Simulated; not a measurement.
# PbI6, HSE06: a self-consistent calculation at fixed positions

Program: an electronic-structure code (development build), plane waves with its own PAW datasets. The system is an isolated atom, molecule or cluster in a periodic box.

## Input

Lengths are in Å, energies in eV and positions fractional. Keys for the starting density, mixing and convergence are left out.

```yaml
crystal:
  lattice:
    - [16.583164, 0.0, 0.0]
    - [0.0, 16.354952, 0.0]
    - [0.0, 0.0, 16.459542]
  atoms:
    - { symbol: Pb, position: [0.502443916, 0.493793026, 0.505649635] }
    - { symbol: I, position: [0.665722977, 0.524054519, 0.507592312] }
    - { symbol: I, position: [0.474011928, 0.661058584, 0.451849703] }
    - { symbol: I, position: [0.334277023, 0.468737613, 0.498269928] }
    - { symbol: I, position: [0.52769499, 0.338941416, 0.547312715] }
    - { symbol: I, position: [0.48541405, 0.54432124, 0.663212351] }
    - { symbol: I, position: [0.512998162, 0.457148162, 0.336787649] }
kpoints:
  mp_grid: { grid: [1, 1, 1], shift: [0, 0, 0] }
magnetization:
  spin_polarized: false
scf:
  occupations: { method: fermi_dirac }
hamiltonian:
  pseudopotentials: { kind: paw }
  xc: hse06
basis:
  ecutwfc: 420
```

## Result

- Free energy: -57012.9673 eV per cell, -8144.7096 eV per atom (its zero depends on the PAW datasets)
- Valence electrons: 116
- k-points at the start of the run: 1
- Spin: not polarised

Electrons near each atom are the smooth valence density's integral over a sphere (radii in Å: Pb 1.40, I 1.40). The spheres may overlap, only waves up to 11 Å⁻¹ are summed, and the values aren't ionic charges.

| Atom | Electrons |
|---|---|
| Pb 1 | 12.10 |
| I 2 | 15.05 |
| I 3 | 15.00 |
| I 4 | 15.03 |
| I 5 | 15.09 |
| I 6 | 15.06 |
| I 7 | 15.02 |

Long-wave Fourier components of the smooth valence density, as its integral over the cell times exp(-iG·r), in electrons:

| h k l | d, Å | Re | Im |
|---|---|---|---|
| 1 0 0 | 16.583 | -96.4 | 0.21 |
| 0 0 1 | 16.459 | -95.9 | 1.00 |
| 0 1 0 | 16.355 | -96.1 | -1.11 |
| 1 0 1 | 11.682 | 77.2 | -0.93 |
| 1 0 -1 | 11.682 | 77.3 | 0.40 |
| 1 1 0 | 11.645 | 78.3 | 0.46 |
| 1 -1 0 | 11.645 | 77.2 | -0.96 |
| 0 1 1 | 11.601 | 78.6 | 0.20 |
| 0 1 -1 | 11.601 | 77.6 | 2.16 |
| 1 1 1 | 9.506 | -61.7 | 0.18 |
| 1 1 -1 | 9.506 | -59.5 | -1.15 |
| 1 -1 1 | 9.506 | -60.8 | 1.73 |
| 1 -1 -1 | 9.506 | -60.5 | 0.42 |
| 2 0 0 | 8.292 | 57.6 | -0.39 |

This state isn't known to be the ground state.
